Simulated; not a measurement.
# V2O6Ba2, r2SCAN: a self-consistent calculation at fixed positions

Program: an electronic-structure code (development build), plane waves with its own PAW datasets. The cell is a known structure type with other elements put in, at an estimated volume. It was generated, and needn't be a real material.

## Input

Lengths are in Å, energies in eV and positions fractional. Keys for the starting density, mixing and convergence are left out.

```yaml
crystal:
  lattice:
    - [0.0, 3.99789593, 3.99789593]
    - [3.99789593, 0.0, 3.99789593]
    - [3.99789593, 3.99789593, 0.0]
  atoms:
    - { symbol: V, position: [0.0, 0.0, 0.0], spin: 1.0 }
    - { symbol: V, position: [0.5, 0.5, 0.5], spin: 1.0 }
    - { symbol: O, position: [0.75, 0.25, 0.25] }
    - { symbol: O, position: [0.25, 0.75, 0.75] }
    - { symbol: O, position: [0.25, 0.75, 0.25] }
    - { symbol: O, position: [0.75, 0.25, 0.75] }
    - { symbol: O, position: [0.25, 0.25, 0.75] }
    - { symbol: O, position: [0.75, 0.75, 0.25] }
    - { symbol: Ba, position: [0.25, 0.25, 0.25] }
    - { symbol: Ba, position: [0.75, 0.75, 0.75] }
kpoints:
  mp_grid: { grid: [4, 4, 4], shift: [0.0, 0.0, 0.0] }
magnetization:
  spin_polarized: true
scf:
  occupations: { method: fermi_dirac, width: 0.0191 }
hamiltonian:
  pseudopotentials: { kind: paw }
  xc: r2scan
basis:
  ecutwfc: 500
```

## Result

- Free energy: -21188.3600 eV per cell, -2118.8360 eV per atom (its zero depends on the PAW datasets)
- Energy extrapolated to zero smearing: -21188.3589 eV per cell
- Valence electrons: 82
- k-points at the start of the run: 8
- Spin: collinear
- Total spin moment of the cell: about 2.0 μB

Electrons near each atom are the smooth valence density's integral over a sphere (radii in Å: V 1.40, O 0.95, Ba 1.40). The spheres may overlap, only waves up to 11 Å⁻¹ are summed, and the values aren't ionic charges. The spin moments are the program's own, from other spheres that don't overlap.

| Atom | Electrons | Spin moment, μB |
|---|---|---|
| V 1 | 12.77 | 0.91 |
| V 2 | 12.77 | 0.91 |
| O 3 | 5.71 | -0.05 |
| O 4 | 5.71 | -0.05 |
| O 5 | 5.71 | -0.05 |
| O 6 | 5.71 | -0.05 |
| O 7 | 5.71 | -0.05 |
| O 8 | 5.71 | -0.05 |
| Ba 9 | 7.43 | 0.00 |
| Ba 10 | 7.43 | 0.00 |

Long-wave Fourier components of the smooth valence density, as its integral over the cell times exp(-iG·r), in electrons:

| h k l | d, Å | Re | Im |
|---|---|---|---|
| 0 1 1 | 3.998 | 19.1 | 0.00 |
| 1 0 1 | 3.998 | 19.1 | 0.00 |
| 1 1 0 | 3.998 | 19.1 | 0.00 |
| 0 1 -1 | 2.827 | 13.0 | 0.00 |
| 1 0 -1 | 2.827 | 13.0 | 0.00 |
| 1 1 2 | 2.827 | 13.0 | 0.00 |
| 1 2 1 | 2.827 | 13.0 | 0.00 |
| 1 -1 0 | 2.827 | 13.0 | 0.00 |
| 2 1 1 | 2.827 | 13.0 | 0.00 |
| 0 0 2 | 2.308 | -12.2 | 0.00 |
| 0 2 0 | 2.308 | -12.2 | 0.00 |
| 2 0 0 | 2.308 | -12.2 | 0.00 |
| 2 2 2 | 2.308 | -12.2 | 0.00 |
| 0 2 2 | 1.999 | 31.3 | 0.00 |

This state isn't known to be the ground state.
